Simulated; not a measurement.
# P2Sr2Ag2As, a composed functional: a self-consistent calculation at fixed positions

Program: an electronic-structure code (development build), plane waves with its own PAW datasets. The cell is a crystal's, with a point defect. It was generated, and needn't be a real material.

## Input

Lengths are in Å, energies in eV and positions fractional. Keys for the starting density, mixing and convergence are left out.

```yaml
crystal:
  lattice:
    - [4.596848, -0.003779, -0.001306]
    - [-2.301697, 3.978975, 0.019989]
    - [-0.002438, 0.041676, 8.57985]
  atoms:
    - { symbol: P, position: [0.327251, 0.642891, 0.251657] }
    - { symbol: P, position: [0.624573, 0.334238, 0.790046] }
    - { symbol: Sr, position: [0.00023, 0.981069, 0.997466] }
    - { symbol: Sr, position: [0.977746, 0.96943, 0.465901] }
    - { symbol: Ag, position: [0.31313, 0.706761, 0.748692] }
    - { symbol: Ag, position: [0.654108, 0.334837, 0.261379] }
    - { symbol: As, position: [0.630125, 0.347562, 0.522154] }
kpoints:
  mp_grid: { grid: [5, 5, 2], shift: [0.5, 0.5, 0.0] }
magnetization:
  spin_polarized: false
scf:
  occupations: { method: fermi_dirac, width: 0.1135 }
  lower_state_search: "off"
hamiltonian:
  pseudopotentials: { kind: paw }
  xc: { exchange: r2scan, correlation: pbesol }
basis:
  ecutwfc: 500
```

## Result

- Free energy: -28743.6187 eV per cell, -4106.2312 eV per atom (its zero depends on the PAW datasets)
- Energy extrapolated to zero smearing: -28743.5346 eV per cell
- Valence electrons: 83
- k-points at the start of the run: 26
- Spin: not polarised

Electrons near each atom are the smooth valence density's integral over a sphere (radii in Å: P 1.39, Sr 1.40, Ag 1.40, As 1.40). The spheres may overlap, only waves up to 11 Å⁻¹ are summed, and the values aren't ionic charges.

| Atom | Electrons |
|---|---|
| P 1 | 4.45 |
| P 2 | 4.59 |
| Sr 3 | 8.00 |
| Sr 4 | 8.33 |
| Ag 5 | 18.04 |
| Ag 6 | 18.33 |
| As 7 | 14.69 |

Long-wave Fourier components of the smooth valence density, as its integral over the cell times exp(-iG·r), in electrons:

| h k l | d, Å | Re | Im |
|---|---|---|---|
| 0 0 1 | 8.579 | -14.3 | 0.06 |
| 0 0 2 | 4.290 | -12.1 | 3.20 |
| 1 -1 0 | 3.983 | -10.1 | -16.9 |
| 1 0 0 | 3.977 | -13.6 | 7.33 |
| 0 1 0 | 3.977 | -9.64 | -6.34 |
| 0 1 1 | 3.622 | -13.5 | 10.8 |
| 1 -1 -1 | 3.620 | 18.1 | 17.0 |
| 1 0 1 | 3.614 | 27.7 | -9.40 |
| 1 -1 1 | 3.605 | -12.7 | 4.62 |
| 1 0 -1 | 3.602 | -11.8 | -9.04 |
| 0 1 -1 | 3.595 | 27.0 | 7.21 |
| 0 1 2 | 2.931 | 14.1 | -5.69 |
| 1 -1 -2 | 2.927 | 22.6 | -8.58 |
| 1 0 2 | 2.923 | 15.1 | 11.7 |

This state isn't known to be the ground state.
